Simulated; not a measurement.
# Ba2Ti2O6, PBE +U: a self-consistent calculation at fixed positions

Program: an electronic-structure code (development build), plane waves with its own PAW datasets. The cell matches entry 9014627 of the Crystallography Open Database, at 1.040 times its volume per atom.

## Input

Lengths are in Å, energies in eV and positions fractional. Keys for the starting density, mixing and convergence are left out.

```yaml
crystal:
  lattice:
    - [-4.0334167, 0.0, 0.0]
    - [0.0, -2.87312291, 2.88295161]
    - [0.0, 5.74624581, 5.76590322]
  atoms:
    - { symbol: Ba, position: [0.0, 0.0, 0.0] }
    - { symbol: Ba, position: [0.0, 0.0, 0.5] }
    - { symbol: Ti, position: [0.5, 0.5143, 0.25715] }
    - { symbol: Ti, position: [0.5, 0.5143, 0.75715] }
    - { symbol: O, position: [0.0, 0.489, 0.2445] }
    - { symbol: O, position: [0.0, 0.489, 0.7445] }
    - { symbol: O, position: [0.5, 0.99223, 0.252215] }
    - { symbol: O, position: [0.5, 0.99223, 0.752215] }
    - { symbol: O, position: [0.5, 0.50443, 0.496115] }
    - { symbol: O, position: [0.5, 0.50443, 0.996115] }
kpoints:
  mp_grid: { grid: [5, 5, 3], shift: [0.5, 0.0, 0.5] }
magnetization:
  spin_polarized: true
scf:
  occupations: { method: fermi_dirac }
hamiltonian:
  pseudopotentials: { kind: paw }
  xc: pbe
  hubbard:
    projectors: all-electron-ortho-atomic
    sites: [{ species: Ti, l: d, u: 6.11, j: 0.74 }]
basis:
  ecutwfc: 420
```

## Result

- Free energy: -20309.9231 eV per cell, -2030.9923 eV per atom (its zero depends on the PAW datasets)
- Energy extrapolated to zero smearing: -20309.9231 eV per cell
- Valence electrons: 80
- k-points at the start of the run: 24
- Spin: collinear, with every site's spin moment under 0.01 μB

Electrons near each atom are the smooth valence density's integral over a sphere (radii in Å: Ba 1.40, Ti 1.40, O 0.95). The spheres may overlap, only waves up to 11 Å⁻¹ are summed, and the values aren't ionic charges.

| Atom | Electrons |
|---|---|
| Ba 1 | 7.43 |
| Ba 2 | 7.43 |
| Ti 3 | 11.41 |
| Ti 4 | 11.41 |
| O 5 | 5.71 |
| O 6 | 5.71 |
| O 7 | 5.71 |
| O 8 | 5.71 |
| O 9 | 5.71 |
| O 10 | 5.71 |

Long-wave Fourier components of the smooth valence density, as its integral over the cell times exp(-iG·r), in electrons:

| h k l | d, Å | Re | Im |
|---|---|---|---|
| 0 1 0 | 4.070 | -16.8 | 1.65 |
| 0 0 2 | 4.070 | -16.8 | 1.65 |
| 1 0 0 | 4.033 | -16.9 | 0.00 |
| 0 1 2 | 2.883 | 10.9 | -1.67 |
| 0 1 -2 | 2.873 | 11.2 | 0.00 |
| 1 1 0 | 2.865 | 11.0 | -2.55 |
| 1 -1 0 | 2.865 | 11.0 | 2.55 |
| 1 0 2 | 2.865 | 11.0 | -2.55 |
| 1 0 -2 | 2.865 | 11.0 | 2.55 |
| 1 1 2 | 2.345 | 14.7 | 3.43 |
| 1 -1 -2 | 2.345 | 14.7 | -3.43 |
| 1 1 -2 | 2.340 | 14.5 | 0.00 |
| 1 -1 2 | 2.340 | 14.5 | 0.00 |
| 0 2 0 | 2.035 | 30.2 | -0.58 |

This state isn't known to be the ground state.
